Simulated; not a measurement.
# Se4Nb2Na2, PBE with spin-orbit coupling: a self-consistent calculation at fixed positions

Program: an electronic-structure code (development build), plane waves with its own PAW datasets. The cell is a known structure type with other elements put in, at an estimated volume. It was generated, and needn't be a real material.

## Input

Lengths are in Å, energies in eV and positions fractional. Keys for the starting density, mixing and convergence are left out.

```yaml
crystal:
  lattice:
    - [1.745886, 3.023963, 0.0]
    - [-1.745886, 3.023963, 0.0]
    - [0.0, 0.0, 15.06255]
  atoms:
    - { symbol: Se, position: [0.3333, 0.3334, 0.142] }
    - { symbol: Se, position: [0.6666, 0.6667, 0.642] }
    - { symbol: Se, position: [0.3333, 0.3334, 0.358] }
    - { symbol: Se, position: [0.6667, 0.6667, 0.858] }
    - { symbol: Nb, position: [0.0, 0.0, 0.25], spin: 1, spin_axis: [0.0, 0.0, 1.0] }
    - { symbol: Nb, position: [0.0, 0.0, 0.75], spin: 1, spin_axis: [0.0, 0.0, 1.0] }
    - { symbol: Na, position: [0.0, 0.0, 0.0] }
    - { symbol: Na, position: [0.0, 0.0, 0.5] }
kpoints:
  mp_grid: { grid: [6, 6, 2], shift: [0.0, 0.0, 0.5] }
magnetization:
  noncollinear: true
  spin_orbit: true
scf:
  occupations: { method: fermi_dirac }
hamiltonian:
  pseudopotentials: { kind: paw_fr }
  xc: pbe
basis:
  ecutwfc: 420
```

## Result

- Free energy: -33964.4542 eV per cell, -4245.5568 eV per atom (its zero depends on the PAW datasets)
- Energy extrapolated to zero smearing: -33964.4502 eV per cell
- Valence electrons: 108
- k-points at the start of the run: 42
- Spin: spinor wavefunctions, with every site's spin moment under 0.01 μB

Electrons near each atom are the smooth valence density's integral over a sphere (radii in Å: Se 1.40, Nb 1.40, Na 1.40). The spheres may overlap, only waves up to 11 Å⁻¹ are summed, and the values aren't ionic charges.

| Atom | Electrons |
|---|---|
| Se 1 | 15.23 |
| Se 2 | 15.23 |
| Se 3 | 15.23 |
| Se 4 | 15.23 |
| Nb 5 | 11.47 |
| Nb 6 | 11.47 |
| Na 7 | 8.26 |
| Na 8 | 8.26 |

Long-wave Fourier components of the smooth valence density, as its integral over the cell times exp(-iG·r), in electrons:

| h k l | d, Å | Re | Im |
|---|---|---|---|
| 0 0 2 | 7.531 | -19.1 | 0.00 |
| 0 0 4 | 3.766 | -14.1 | 0.00 |
| 0 1 0 | 3.024 | 5.09 | 0.01 |
| 1 0 0 | 3.024 | 5.10 | 0.00 |
| 1 1 0 | 3.024 | 5.10 | 0.00 |
| 0 1 1 | 2.965 | -29.2 | 0.01 |
| 0 1 -1 | 2.965 | 29.2 | -0.01 |
| 1 0 1 | 2.965 | -29.2 | 0.00 |
| 1 0 -1 | 2.965 | 29.2 | 0.01 |
| 1 1 1 | 2.965 | 29.2 | 0.00 |
| 1 1 -1 | 2.965 | -29.2 | 0.01 |
| 0 1 2 | 2.806 | 4.85 | 0.00 |
| 0 1 -2 | 2.806 | 4.85 | 0.00 |
| 1 0 2 | 2.806 | 4.84 | 0.01 |

This state isn't known to be the ground state.
